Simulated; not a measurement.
# Pt4Al2Ca4, a composed functional: a self-consistent calculation at fixed positions

Program: an electronic-structure code (development build), plane waves with its own PAW datasets. The cell is disordered. It was generated, and needn't be a real material.

## Input

Lengths are in Å, energies in eV and positions fractional. Keys for the starting density, mixing and convergence are left out.

```yaml
crystal:
  lattice:
    - [5.799995, -0.347481, -0.614843]
    - [-0.363372, 5.847777, -0.505463]
    - [1.476386, -0.540671, 6.23054]
  atoms:
    - { symbol: Pt, position: [0.904262, 0.584696, 0.373703] }
    - { symbol: Pt, position: [0.057276, 0.184963, 0.395899] }
    - { symbol: Pt, position: [0.601302, 0.223309, 0.505898] }
    - { symbol: Pt, position: [0.56904, 0.958953, 0.140599] }
    - { symbol: Al, position: [0.773344, 0.092251, 0.802949] }
    - { symbol: Al, position: [0.234638, 0.862852, 0.520235] }
    - { symbol: Ca, position: [0.431899, 0.497916, 0.239655] }
    - { symbol: Ca, position: [0.144812, 0.951526, 0.963384] }
    - { symbol: Ca, position: [0.222919, 0.417155, 0.789028] }
    - { symbol: Ca, position: [0.738796, 0.597111, 0.822535] }
kpoints:
  mp_grid: { grid: [3, 3, 3], shift: [0.5, 0.5, 0.5] }
magnetization:
  spin_polarized: false
scf:
  occupations: { method: fermi_dirac }
  lower_state_search: "off"
hamiltonian:
  pseudopotentials: { kind: paw }
  xc: { exchange: b88, correlation: lda }
basis:
  ecutwfc: 420
```

## Result

- Free energy: -59099.8891 eV per cell, -5909.9889 eV per atom (its zero depends on the PAW datasets)
- Energy extrapolated to zero smearing: -59099.8042 eV per cell
- Valence electrons: 118
- k-points at the start of the run: 14
- Spin: not polarised

Electrons near each atom are the smooth valence density's integral over a sphere (radii in Å: Pt 1.40, Al 1.40, Ca 1.40). The spheres may overlap, only waves up to 11 Å⁻¹ are summed, and the values aren't ionic charges.

| Atom | Electrons |
|---|---|
| Pt 1 | 16.97 |
| Pt 2 | 17.05 |
| Pt 3 | 17.13 |
| Pt 4 | 17.05 |
| Al 5 | 2.18 |
| Al 6 | 2.18 |
| Ca 7 | 8.64 |
| Ca 8 | 8.68 |
| Ca 9 | 8.64 |
| Ca 10 | 8.70 |

Long-wave Fourier components of the smooth valence density, as its integral over the cell times exp(-iG·r), in electrons:

| h k l | d, Å | Re | Im |
|---|---|---|---|
| 0 0 1 | 6.279 | -16.6 | -21.4 |
| 1 0 0 | 5.769 | -0.36 | 9.42 |
| 0 1 0 | 5.760 | -0.74 | -14.4 |
| 0 1 -1 | 4.655 | 12.1 | 30.5 |
| 1 0 1 | 4.511 | -7.23 | -6.99 |
| 1 -1 0 | 4.273 | -2.44 | -5.82 |
| 1 0 -1 | 4.027 | -15.5 | -9.85 |
| 1 -1 1 | 3.937 | 11.4 | 15.8 |
| 0 1 1 | 3.927 | 12.0 | 15.8 |
| 1 1 0 | 3.904 | -14.1 | -1.50 |
| 1 1 -1 | 3.373 | 1.15 | -10.5 |
| 1 1 1 | 3.261 | -5.92 | 3.80 |
| 1 -1 -1 | 3.232 | -1.12 | 3.31 |
| 0 0 2 | 3.139 | 2.64 | 19.4 |

This state isn't known to be the ground state.
